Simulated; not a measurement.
# YSbNi, PBE with spin-orbit coupling: a self-consistent calculation at fixed positions

Program: an electronic-structure code (development build), plane waves with its own PAW datasets. The cell matches entry 1523479 of the Crystallography Open Database, at 0.984 times its volume per atom.

## Input

Lengths are in Å, energies in eV and positions fractional. Keys for the starting density, mixing and convergence are left out.

```yaml
crystal:
  lattice:
    - [0.0, 3.139112, 3.139112]
    - [3.139112, 0.0, 3.139112]
    - [3.139112, 3.139112, 0.0]
  atoms:
    - { symbol: "Y", position: [0.5, 0.5, 0.5] }
    - { symbol: Sb, position: [0.0, 0.0, 0.0] }
    - { symbol: Ni, position: [0.25, 0.25, 0.25], spin: 2, spin_axis: [0.70711, 0.70711, 0.0] }
kpoints:
  mp_grid: { grid: [5, 5, 5], shift: [0.0, 0.0, 0.0] }
magnetization:
  noncollinear: true
  spin_orbit: true
scf:
  occupations: { method: fermi_dirac }
hamiltonian:
  pseudopotentials: { kind: paw_fr }
  xc: pbe
basis:
  ecutwfc: 420
```

## Result

- Free energy: -16179.0105 eV per cell, -5393.0035 eV per atom (its zero depends on the PAW datasets)
- Energy extrapolated to zero smearing: -16179.0067 eV per cell
- Valence electrons: 44
- k-points at the start of the run: 45
- Spin: spinor wavefunctions, with every site's spin moment under 0.01 μB

Electrons near each atom are the smooth valence density's integral over a sphere (radii in Å: Y 1.40, Sb 1.40, Ni 1.38). The spheres may overlap, only waves up to 11 Å⁻¹ are summed, and the values aren't ionic charges.

| Atom | Electrons |
|---|---|
| Y 1 | 9.07 |
| Sb 2 | 13.30 |
| Ni 3 | 17.86 |

Long-wave Fourier components of the smooth valence density, as its integral over the cell times exp(-iG·r), in electrons:

| h k l | d, Å | Re | Im |
|---|---|---|---|
| 0 0 1 | 3.625 | 3.84 | -14.8 |
| 0 1 0 | 3.625 | 3.84 | -14.8 |
| 1 0 0 | 3.625 | 3.84 | -14.8 |
| 1 1 1 | 3.625 | 3.84 | 14.8 |
| 0 1 1 | 3.139 | 0.82 | 0.00 |
| 1 0 1 | 3.139 | 0.82 | 0.00 |
| 1 1 0 | 3.139 | 0.82 | 0.00 |
| 1 2 1 | 2.220 | 21.4 | 0.00 |
| 2 1 1 | 2.220 | 21.4 | 0.00 |
| 0 1 -1 | 2.220 | 21.4 | 0.00 |
| 1 0 -1 | 2.220 | 21.4 | 0.00 |
| 1 1 2 | 2.220 | 21.4 | 0.00 |
| 1 -1 0 | 2.220 | 21.4 | 0.00 |
| 0 1 2 | 1.893 | 2.91 | 9.91 |

This state isn't known to be the ground state.
